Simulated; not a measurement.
# S8Cu4Cd2Ge2, PBE: a self-consistent calculation at fixed positions

Program: an electronic-structure code (development build), plane waves with its own PAW datasets. The cell matches entry 2107119 of the Crystallography Open Database, at 0.974 times its volume per atom.

## Input

Lengths are in Å, energies in eV and positions fractional. Keys for the starting density, mixing and convergence are left out.

```yaml
crystal:
  lattice:
    - [7.625579, 0.0, 0.0]
    - [0.0, 6.498397, 0.0]
    - [0.0, 0.0, 6.244608]
  atoms:
    - { symbol: S, position: [0.226, 0.344, 0.359] }
    - { symbol: S, position: [0.274, 0.656, 0.859] }
    - { symbol: S, position: [0.774, 0.344, 0.359] }
    - { symbol: S, position: [0.726, 0.656, 0.859] }
    - { symbol: S, position: [0.0, 0.199, 0.838] }
    - { symbol: S, position: [0.5, 0.801, 0.338] }
    - { symbol: Cu, position: [0.252, 0.324, 0.0] }
    - { symbol: Cu, position: [0.248, 0.676, 0.5] }
    - { symbol: Cu, position: [0.748, 0.324, 0.0] }
    - { symbol: Cu, position: [0.752, 0.676, 0.5] }
    - { symbol: S, position: [0.0, 0.851, 0.394] }
    - { symbol: S, position: [0.5, 0.149, 0.894] }
    - { symbol: Cd, position: [0.0, 0.848, 0.995] }
    - { symbol: Cd, position: [0.5, 0.152, 0.495] }
    - { symbol: Ge, position: [0.0, 0.179, 0.49] }
    - { symbol: Ge, position: [0.5, 0.821, 0.99] }
kpoints:
  mp_grid: { grid: [3, 3, 3], shift: [0.5, 0.5, 0.0] }
magnetization:
  spin_polarized: false
scf:
  occupations: { method: fermi_dirac }
  lower_state_search: "off"
hamiltonian:
  pseudopotentials: { kind: paw }
  xc: pbe
basis:
  ecutwfc: 420
```

## Result

- Free energy: -58822.2543 eV per cell, -3676.3909 eV per atom (its zero depends on the PAW datasets)
- Energy extrapolated to zero smearing: -58822.2541 eV per cell
- Valence electrons: 192
- k-points at the start of the run: 8
- Spin: not polarised

Electrons near each atom are the smooth valence density's integral over a sphere (radii in Å: S 1.32, Cu 1.40, Cd 1.40, Ge 1.40). The spheres may overlap, only waves up to 11 Å⁻¹ are summed, and the values aren't ionic charges.

| Atom | Electrons |
|---|---|
| S 1 | 5.51 |
| S 2 | 5.51 |
| S 3 | 5.51 |
| S 4 | 5.51 |
| S 5 | 5.53 |
| S 6 | 5.53 |
| Cu 7 | 18.78 |
| Cu 8 | 18.78 |
| Cu 9 | 18.78 |
| Cu 10 | 18.78 |
| S 11 | 5.51 |
| S 12 | 5.51 |
| Cd 13 | 18.81 |
| Cd 14 | 18.81 |
| Ge 15 | 13.57 |
| Ge 16 | 13.57 |

Long-wave Fourier components of the smooth valence density, as its integral over the cell times exp(-iG·r), in electrons:

| h k l | d, Å | Re | Im |
|---|---|---|---|
| 0 1 0 | 6.498 | -2.25 | 0.00 |
| 1 1 0 | 4.946 | 0.00 | 3.60 |
| 1 -1 0 | 4.946 | 0.00 | -3.60 |
| 1 0 1 | 4.831 | 5.39 | -0.42 |
| 1 0 -1 | 4.831 | 5.39 | 0.42 |
| 0 1 1 | 4.503 | -1.96 | -13.0 |
| 0 1 -1 | 4.503 | 1.96 | -13.0 |
| 1 1 1 | 3.877 | 7.45 | 0.25 |
| 1 1 -1 | 3.877 | 7.45 | -0.25 |
| 1 -1 1 | 3.877 | 7.45 | 0.25 |
| 1 -1 -1 | 3.877 | 7.45 | -0.25 |
| 2 0 0 | 3.813 | -11.1 | 0.00 |
| 2 1 0 | 3.288 | 64.2 | 0.00 |
| 2 -1 0 | 3.288 | 64.2 | 0.00 |

This state isn't known to be the ground state.
